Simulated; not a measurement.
# Ga4H4Sr2Al, PBE: a self-consistent calculation at fixed positions

Program: an electronic-structure code (development build), plane waves with its own PAW datasets. The cell is a crystal's, with a point defect. It was generated, and needn't be a real material.

## Input

Lengths are in Å, energies in eV and positions fractional. Keys for the starting density, mixing and convergence are left out.

```yaml
crystal:
  lattice:
    - [6.504632, 4.013715, -0.146082]
    - [-2.198993, 4.067031, 0.025083]
    - [-0.09154, -0.021871, 4.837808]
  atoms:
    - { symbol: Ga, position: [0.165851, 0.49973, 0.466703] }
    - { symbol: Ga, position: [0.668527, 0.001636, 0.465528] }
    - { symbol: Ga, position: [0.331943, 0.993922, 0.532134] }
    - { symbol: Ga, position: [0.83751, 0.49946, 0.53667] }
    - { symbol: H, position: [0.166334, 0.501871, 0.10347] }
    - { symbol: H, position: [0.667925, 0.994393, 0.101643] }
    - { symbol: H, position: [0.337874, 0.002129, 0.897027] }
    - { symbol: H, position: [0.835827, 0.493245, 0.895674] }
    - { symbol: Sr, position: [0.004318, 0.000832, 0.997102] }
    - { symbol: Sr, position: [0.505288, 0.499939, 0.99017] }
    - { symbol: Al, position: [0.397372, 0.458279, 0.507617] }
kpoints:
  mp_grid: { grid: [3, 4, 4], shift: [0.5, 0.5, 0.5] }
magnetization:
  spin_polarized: false
scf:
  occupations: { method: fermi_dirac }
  lower_state_search: "off"
hamiltonian:
  pseudopotentials: { kind: paw }
  xc: pbe
basis:
  ecutwfc: 420
```

## Result

- Free energy: -22816.7294 eV per cell, -2074.2481 eV per atom (its zero depends on the PAW datasets)
- Energy extrapolated to zero smearing: -22816.6721 eV per cell
- Valence electrons: 79
- k-points at the start of the run: 24
- Spin: not polarised

Electrons near each atom are the smooth valence density's integral over a sphere (radii in Å: Ga 1.40, H 0.66, Sr 1.40, Al 1.40). The spheres may overlap, only waves up to 11 Å⁻¹ are summed, and the values aren't ionic charges.

| Atom | Electrons |
|---|---|
| Ga 1 | 12.67 |
| Ga 2 | 12.09 |
| Ga 3 | 12.44 |
| Ga 4 | 12.12 |
| H 5 | 0.64 |
| H 6 | 0.65 |
| H 7 | 0.64 |
| H 8 | 0.65 |
| Sr 9 | 7.99 |
| Sr 10 | 8.26 |
| Al 11 | 3.56 |

Long-wave Fourier components of the smooth valence density, as its integral over the cell times exp(-iG·r), in electrons:

| h k l | d, Å | Re | Im |
|---|---|---|---|
| 1 0 0 | 7.627 | -1.41 | -1.49 |
| 0 0 1 | 4.835 | -28.3 | 0.74 |
| 0 1 0 | 4.616 | -1.65 | -0.21 |
| 1 0 -1 | 4.156 | 0.70 | 1.14 |
| 1 1 0 | 4.053 | -9.03 | 0.58 |
| 1 0 1 | 4.015 | 0.44 | 0.90 |
| 1 -1 0 | 3.852 | -9.72 | 0.47 |
| 2 0 0 | 3.813 | -9.76 | 0.70 |
| 0 1 1 | 3.360 | 0.74 | -0.68 |
| 0 1 -1 | 3.318 | 0.79 | 0.61 |
| 1 1 -1 | 3.120 | 17.6 | -1.19 |
| 1 1 1 | 3.092 | 33.9 | -0.44 |
| 1 -1 -1 | 3.058 | 17.9 | -0.98 |
| 2 0 -1 | 3.051 | 34.1 | -1.82 |

This state isn't known to be the ground state.
